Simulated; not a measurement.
# Zr4Re8, a composed functional: a self-consistent calculation at fixed positions

Program: an electronic-structure code (development build), plane waves with its own PAW datasets. The cell is strained, with displaced atoms. It was generated, and needn't be a real material.

## Input

Lengths are in Å, energies in eV and positions fractional. Keys for the starting density, mixing and convergence are left out.

```yaml
crystal:
  lattice:
    - [5.348604, -0.004005, 0.000428]
    - [-2.677771, 4.672588, -0.014521]
    - [0.000699, -0.026983, 8.831159]
  atoms:
    - { symbol: Zr, position: [0.311735, 0.635626, 0.03729] }
    - { symbol: Zr, position: [0.664626, 0.369174, 0.569305] }
    - { symbol: Zr, position: [0.29244, 0.658432, 0.46301] }
    - { symbol: Zr, position: [0.660096, 0.34903, 0.949238] }
    - { symbol: Re, position: [0.828308, 0.664971, 0.259657] }
    - { symbol: Re, position: [0.179918, 0.889911, 0.759501] }
    - { symbol: Re, position: [0.300678, 0.169212, 0.250181] }
    - { symbol: Re, position: [0.177512, 0.335419, 0.742161] }
    - { symbol: Re, position: [0.862552, 0.220864, 0.240284] }
    - { symbol: Re, position: [0.702775, 0.846949, 0.750462] }
    - { symbol: Re, position: [0.006105, 0.026988, 0.02423] }
    - { symbol: Re, position: [0.957312, 0.983676, 0.51164] }
kpoints:
  mp_grid: { grid: [4, 4, 2], shift: [0.5, 0.5, 0.5] }
magnetization:
  spin_polarized: false
scf:
  occupations: { method: fermi_dirac }
  lower_state_search: "off"
hamiltonian:
  pseudopotentials: { kind: paw }
  xc: { exchange: r2scan, correlation: pbesol }
basis:
  ecutwfc: 500
```

## Result

- Free energy: -103956.0940 eV per cell, -8663.0078 eV per atom (its zero depends on the PAW datasets)
- Energy extrapolated to zero smearing: -103955.9234 eV per cell
- Valence electrons: 168
- k-points at the start of the run: 16
- Spin: not polarised

Electrons near each atom are the smooth valence density's integral over a sphere (radii in Å: Zr 1.40, Re 1.40). The spheres may overlap, only waves up to 11 Å⁻¹ are summed, and the values aren't ionic charges.

| Atom | Electrons |
|---|---|
| Zr 1 | 9.98 |
| Zr 2 | 9.97 |
| Zr 3 | 9.93 |
| Zr 4 | 9.94 |
| Re 5 | 13.81 |
| Re 6 | 13.95 |
| Re 7 | 13.88 |
| Re 8 | 13.93 |
| Re 9 | 13.93 |
| Re 10 | 13.97 |
| Re 11 | 13.98 |
| Re 12 | 13.91 |

Long-wave Fourier components of the smooth valence density, as its integral over the cell times exp(-iG·r), in electrons:

| h k l | d, Å | Re | Im |
|---|---|---|---|
| 0 0 1 | 8.831 | 0.51 | 1.91 |
| 0 1 0 | 4.670 | 12.9 | -4.97 |
| 1 -1 0 | 4.644 | 24.6 | -0.54 |
| 1 0 0 | 4.639 | 24.0 | -0.78 |
| 0 0 2 | 4.415 | -18.1 | -6.17 |
| 0 1 -1 | 4.139 | 10.8 | -9.69 |
| 0 1 1 | 4.118 | -9.43 | 0.10 |
| 1 -1 1 | 4.116 | -7.52 | 3.84 |
| 1 0 -1 | 4.112 | -8.58 | 2.38 |
| 1 -1 -1 | 4.105 | 6.81 | -2.37 |
| 1 0 1 | 4.102 | 6.90 | -8.23 |
| 0 1 -2 | 3.218 | 0.22 | 6.88 |
| 1 -1 2 | 3.205 | -2.14 | 0.50 |
| 1 0 -2 | 3.203 | -5.05 | 3.75 |

This state isn't known to be the ground state.
